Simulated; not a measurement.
# Au2Sr, r2SCAN: a self-consistent calculation at fixed positions

Program: an electronic-structure code (development build), plane waves with its own PAW datasets. The cell is a known structure type with other elements put in, at an estimated volume. It was generated, and needn't be a real material.

## Input

Lengths are in Å, energies in eV and positions fractional. Keys for the starting density, mixing and convergence are left out.

```yaml
crystal:
  lattice:
    - [4.946871, 0.0, 0.0]
    - [-2.473436, 4.28412, 0.0]
    - [0.0, 0.0, 3.234813]
  atoms:
    - { symbol: Au, position: [0.3333, 0.6667, 0.5] }
    - { symbol: Au, position: [0.6666, 0.3333, 0.5] }
    - { symbol: Sr, position: [0.0, 0.0, 0.0] }
kpoints:
  mp_grid: { grid: [4, 4, 6], shift: [0.0, 0.0, 0.0] }
magnetization:
  spin_polarized: false
scf:
  occupations: { method: methfessel_paxton, width: 0.0301 }
  lower_state_search: "off"
hamiltonian:
  pseudopotentials: { kind: paw }
  xc: r2scan
basis:
  ecutwfc: 500
```

## Result

- Free energy: -29884.1125 eV per cell, -9961.3708 eV per atom (its zero depends on the PAW datasets)
- Energy extrapolated to zero smearing: -29884.1126 eV per cell
- Valence electrons: 48
- k-points at the start of the run: 28
- Spin: not polarised

Electrons near each atom are the smooth valence density's integral over a sphere (radii in Å: Au 1.40, Sr 1.40). The spheres may overlap, only waves up to 11 Å⁻¹ are summed, and the values aren't ionic charges.

| Atom | Electrons |
|---|---|
| Au 1 | 17.89 |
| Au 2 | 17.89 |
| Sr 3 | 8.08 |

Long-wave Fourier components of the smooth valence density, as the integral over the cell of the density times exp(-iG·r), in electrons:

| h k l | d, Å | Re | Im |
|---|---|---|---|
| 0 1 0 | 4.284 | -8.48 | 0.00 |
| 1 0 0 | 4.284 | -8.49 | 0.00 |
| 1 -1 0 | 4.284 | -8.49 | 0.00 |
| 0 0 1 | 3.235 | -20.0 | 0.00 |
| 0 1 1 | 2.582 | 13.9 | 0.00 |
| 0 1 -1 | 2.582 | 13.9 | 0.00 |
| 1 0 1 | 2.582 | 13.9 | 0.00 |
| 1 0 -1 | 2.582 | 13.9 | 0.00 |
| 1 -1 1 | 2.582 | 13.9 | 0.00 |
| 1 -1 -1 | 2.582 | 13.9 | 0.00 |
| 1 1 0 | 2.473 | 22.7 | 0.01 |
| 1 -2 0 | 2.473 | 22.7 | 0.01 |
| 2 -1 0 | 2.473 | 22.7 | 0.01 |
| 0 2 0 | 2.142 | -5.25 | 0.00 |

This state isn't known to be the ground state.
